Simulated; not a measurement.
# Cl8K4Pd2, r2SCAN: a self-consistent calculation at fixed positions

Program: an electronic-structure code (development build), plane waves with its own PAW datasets. The cell is a slab in vacuum. It was generated, and needn't be a real material.

## Input

Lengths are in Å, energies in eV and positions fractional. Keys for the starting density, mixing and convergence are left out.

```yaml
crystal:
  lattice:
    - [7.126353, 0.0, 0.0]
    - [0.065692, -6.929352, 0.0]
    - [0.0, 0.0, 23.59005823]
  atoms:
    - { symbol: Cl, position: [0.266077, 0.229904, 0.38186894] }
    - { symbol: Cl, position: [0.205297, 0.258694, 0.55636703] }
    - { symbol: Cl, position: [0.223751, 0.750362, 0.37421713] }
    - { symbol: Cl, position: [0.24512, 0.787782, 0.54244492] }
    - { symbol: Cl, position: [0.739262, 0.743848, 0.37216888] }
    - { symbol: Cl, position: [0.698415, 0.815582, 0.55702288] }
    - { symbol: Cl, position: [0.756816, 0.224577, 0.36516651] }
    - { symbol: Cl, position: [0.713047, 0.249392, 0.5312346] }
    - { symbol: K, position: [0.492144, 0.054633, 0.45138022] }
    - { symbol: K, position: [0.468641, 0.04046, 0.6321518] }
    - { symbol: K, position: [0.004359, 0.489872, 0.46595305] }
    - { symbol: K, position: [0.961249, 0.519991, 0.63967872] }
    - { symbol: Pd, position: [0.933513, 0.960208, 0.36032128] }
    - { symbol: Pd, position: [0.969981, 0.012379, 0.54952158] }
kpoints:
  mp_grid: { grid: [3, 3, 1], shift: [0.0, 0.0, 0.0] }
magnetization:
  spin_polarized: false
scf:
  occupations: { method: methfessel_paxton, width: 0.0377 }
  lower_state_search: "off"
hamiltonian:
  pseudopotentials: { kind: paw }
  xc: r2scan
efield:
  axis: 3
  dipole_correction: true
basis:
  ecutwfc: 500
```

## Result

- Free energy: -28824.7435 eV per cell, -2058.9102 eV per atom (its zero depends on the PAW datasets)
- Energy extrapolated to zero smearing: -28824.7412 eV per cell
- Valence electrons: 128
- k-points at the start of the run: 5
- Spin: not polarised

Electrons near each atom are the smooth valence density's integral over a sphere (radii in Å: Cl 1.28, K 1.40, Pd 1.40). The spheres may overlap, only waves up to 11 Å⁻¹ are summed, and the values aren't ionic charges.

| Atom | Electrons |
|---|---|
| Cl 1 | 6.14 |
| Cl 2 | 6.24 |
| Cl 3 | 6.10 |
| Cl 4 | 6.18 |
| Cl 5 | 6.35 |
| Cl 6 | 6.24 |
| Cl 7 | 6.23 |
| Cl 8 | 6.22 |
| K 9 | 7.91 |
| K 10 | 7.83 |
| K 11 | 7.82 |
| K 12 | 7.78 |
| Pd 13 | 17.36 |
| Pd 14 | 17.14 |

Long-wave Fourier components of the smooth valence density, as its integral over the cell times exp(-iG·r), in electrons:

| h k l | d, Å | Re | Im |
|---|---|---|---|
| 0 0 1 | 23.590 | -103 | -11.5 |
| 0 0 2 | 11.795 | 45.3 | 10.7 |
| 0 0 3 | 7.863 | 8.92 | 5.29 |
| 1 0 0 | 7.126 | 29.7 | 9.12 |
| 0 1 0 | 6.929 | 36.8 | -1.92 |
| 1 0 1 | 6.822 | -18.7 | -12.1 |
| 1 0 -1 | 6.822 | -27.9 | 0.14 |
| 0 1 1 | 6.649 | -26.5 | -4.87 |
| 0 1 -1 | 6.649 | -32.7 | 10.8 |
| 1 0 2 | 6.099 | 4.04 | 4.23 |
| 1 0 -2 | 6.099 | 13.5 | -5.61 |
| 0 1 2 | 5.975 | 8.95 | 0.95 |
| 0 1 -2 | 5.975 | 16.1 | -11.3 |
| 0 0 4 | 5.897 | -31.2 | -26.8 |

This state isn't known to be the ground state.
